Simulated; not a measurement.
# K2Si3Sb2, PBE: a self-consistent calculation at fixed positions

Program: an electronic-structure code (development build), plane waves with its own PAW datasets. The cell is a crystal's, with a point defect. It was generated, and needn't be a real material.

## Input

Lengths are in Å, energies in eV and positions fractional. Keys for the starting density, mixing and convergence are left out.

```yaml
crystal:
  lattice:
    - [6.161472, 0.053164, -0.001904]
    - [-3.034695, 5.530455, 0.019994]
    - [-3.067593, 1.851212, 7.285719]
  atoms:
    - { symbol: K, position: [0.493103, 0.522088, 0.462861] }
    - { symbol: Si, position: [0.506904, 0.977782, 0.004095] }
    - { symbol: Si, position: [0.991558, 0.47203, 0.02983] }
    - { symbol: Si, position: [0.531512, 0.472012, 0.013367] }
    - { symbol: Sb, position: [0.213435, 0.706573, 0.774215] }
    - { symbol: Sb, position: [0.742854, 0.238641, 0.281838] }
    - { symbol: K, position: [0.915058, 0.086844, 0.746352] }
kpoints:
  mp_grid: { grid: [4, 4, 3], shift: [0.5, 0.0, 0.5] }
magnetization:
  spin_polarized: false
scf:
  occupations: { method: fermi_dirac }
  lower_state_search: "off"
hamiltonian:
  pseudopotentials: { kind: paw }
  xc: pbe
basis:
  ecutwfc: 420
```

## Result

- Free energy: -17948.3297 eV per cell, -2564.0471 eV per atom (its zero depends on the PAW datasets)
- Energy extrapolated to zero smearing: -17948.2273 eV per cell
- Valence electrons: 60
- k-points at the start of the run: 24
- Spin: not polarised

Electrons near each atom are the smooth valence density's integral over a sphere (radii in Å: K 1.40, Si 1.40, Sb 1.40). The spheres may overlap, only waves up to 11 Å⁻¹ are summed, and the values aren't ionic charges.

| Atom | Electrons |
|---|---|
| K 1 | 7.80 |
| Si 2 | 2.97 |
| Si 3 | 3.13 |
| Si 4 | 3.13 |
| Sb 5 | 13.17 |
| Sb 6 | 13.20 |
| K 7 | 7.85 |

Long-wave Fourier components of the smooth valence density, as its integral over the cell times exp(-iG·r), in electrons:

| h k l | d, Å | Re | Im |
|---|---|---|---|
| 0 0 1 | 7.278 | 1.31 | 5.15 |
| 0 1 0 | 5.376 | -6.04 | -3.71 |
| 1 0 0 | 5.270 | -1.22 | 4.46 |
| 1 -1 -1 | 5.201 | -2.74 | -3.50 |
| 0 1 1 | 4.966 | -15.9 | 6.77 |
| 1 0 -1 | 4.854 | -15.0 | -13.7 |
| 1 -1 0 | 4.797 | -16.3 | 7.87 |
| 0 1 -1 | 3.881 | 20.6 | -0.91 |
| 1 0 1 | 3.854 | 21.8 | 6.40 |
| 1 -1 -2 | 3.828 | 20.9 | -0.88 |
| 0 0 2 | 3.639 | -15.1 | 8.56 |
| 0 1 2 | 3.445 | -8.69 | 0.71 |
| 1 0 -2 | 3.398 | -12.1 | 0.01 |
| 1 -1 1 | 3.377 | -11.0 | 0.22 |

This state isn't known to be the ground state.
